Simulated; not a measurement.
# HfLi2F6RbCaH3, PBE: a self-consistent calculation at fixed positions

Program: an electronic-structure code (development build), plane waves with its own PAW datasets. The cell is a stack of two films. It was generated, and needn't be a real material.

## Input

Lengths are in Å, energies in eV and positions fractional. Keys for the starting density, mixing and convergence are left out.

```yaml
crystal:
  lattice:
    - [4.600059, -0.123664, -0.013068]
    - [-0.128102, 4.861911, -0.084203]
    - [-0.02706, -0.168321, 9.273505]
  atoms:
    - { symbol: Hf, position: [0.679791, 0.013275, 0.249927] }
    - { symbol: Li, position: [0.165929, 0.51012, 0.410176] }
    - { symbol: Li, position: [0.136472, 0.548241, 0.068856] }
    - { symbol: F, position: [0.408888, 0.3977, 0.258424] }
    - { symbol: F, position: [0.439206, 0.823205, 0.107999] }
    - { symbol: F, position: [0.445638, 0.836597, 0.407218] }
    - { symbol: F, position: [0.958147, 0.160604, 0.071415] }
    - { symbol: F, position: [0.905308, 0.195857, 0.413815] }
    - { symbol: F, position: [0.905141, 0.702044, 0.235838] }
    - { symbol: Rb, position: [0.350032, 0.507132, 0.642599] }
    - { symbol: Ca, position: [0.835886, 0.017002, 0.87116] }
    - { symbol: H, position: [0.845433, 0.47213, 0.872763] }
    - { symbol: H, position: [0.870927, 0.024335, 0.651527] }
    - { symbol: H, position: [0.356001, 0.978068, 0.834105] }
kpoints:
  mp_grid: { grid: [4, 4, 2], shift: [0.5, 0.5, 0.0] }
magnetization:
  spin_polarized: false
scf:
  occupations: { method: fermi_dirac }
  lower_state_search: "off"
hamiltonian:
  pseudopotentials: { kind: paw }
  xc: pbe
basis:
  ecutwfc: 420
```

## Result

- Free energy: -26125.1294 eV per cell, -1866.0807 eV per atom (its zero depends on the PAW datasets)
- Energy extrapolated to zero smearing: -26125.1293 eV per cell
- Valence electrons: 96
- k-points at the start of the run: 16
- Spin: not polarised

Electrons near each atom are the smooth valence density's integral over a sphere (radii in Å: Hf 1.40, Li 1.40, F 0.96, Rb 1.40, Ca 1.40, H 0.66). The spheres may overlap, only waves up to 11 Å⁻¹ are summed, and the values aren't ionic charges.

| Atom | Electrons |
|---|---|
| Hf 1 | 24.55 |
| Li 2 | 3.50 |
| Li 3 | 3.06 |
| F 4 | 6.71 |
| F 5 | 6.79 |
| F 6 | 6.74 |
| F 7 | 6.76 |
| F 8 | 6.75 |
| F 9 | 6.80 |
| Rb 10 | 7.46 |
| Ca 11 | 8.65 |
| H 12 | 0.63 |
| H 13 | 0.63 |
| H 14 | 0.64 |

Long-wave Fourier components of the smooth valence density, as its integral over the cell times exp(-iG·r), in electrons:

| h k l | d, Å | Re | Im |
|---|---|---|---|
| 0 0 1 | 9.269 | 2.23 | -39.8 |
| 0 1 0 | 4.854 | 24.0 | 0.32 |
| 0 0 2 | 4.635 | -23.2 | 2.45 |
| 1 0 0 | 4.595 | -6.22 | 18.4 |
| 0 1 -1 | 4.365 | 6.10 | 16.9 |
| 0 1 1 | 4.239 | 10.8 | -15.2 |
| 1 0 -1 | 4.129 | -8.62 | -3.94 |
| 1 0 1 | 4.105 | 22.1 | 15.4 |
| 1 -1 0 | 3.430 | -8.62 | 40.9 |
| 0 1 -2 | 3.413 | -13.6 | -11.5 |
| 0 1 2 | 3.294 | -5.39 | 5.94 |
| 1 0 -2 | 3.275 | 21.0 | -20.0 |
| 1 1 0 | 3.252 | 3.17 | 18.0 |
| 1 0 2 | 3.252 | 3.06 | -12.4 |

This state isn't known to be the ground state.
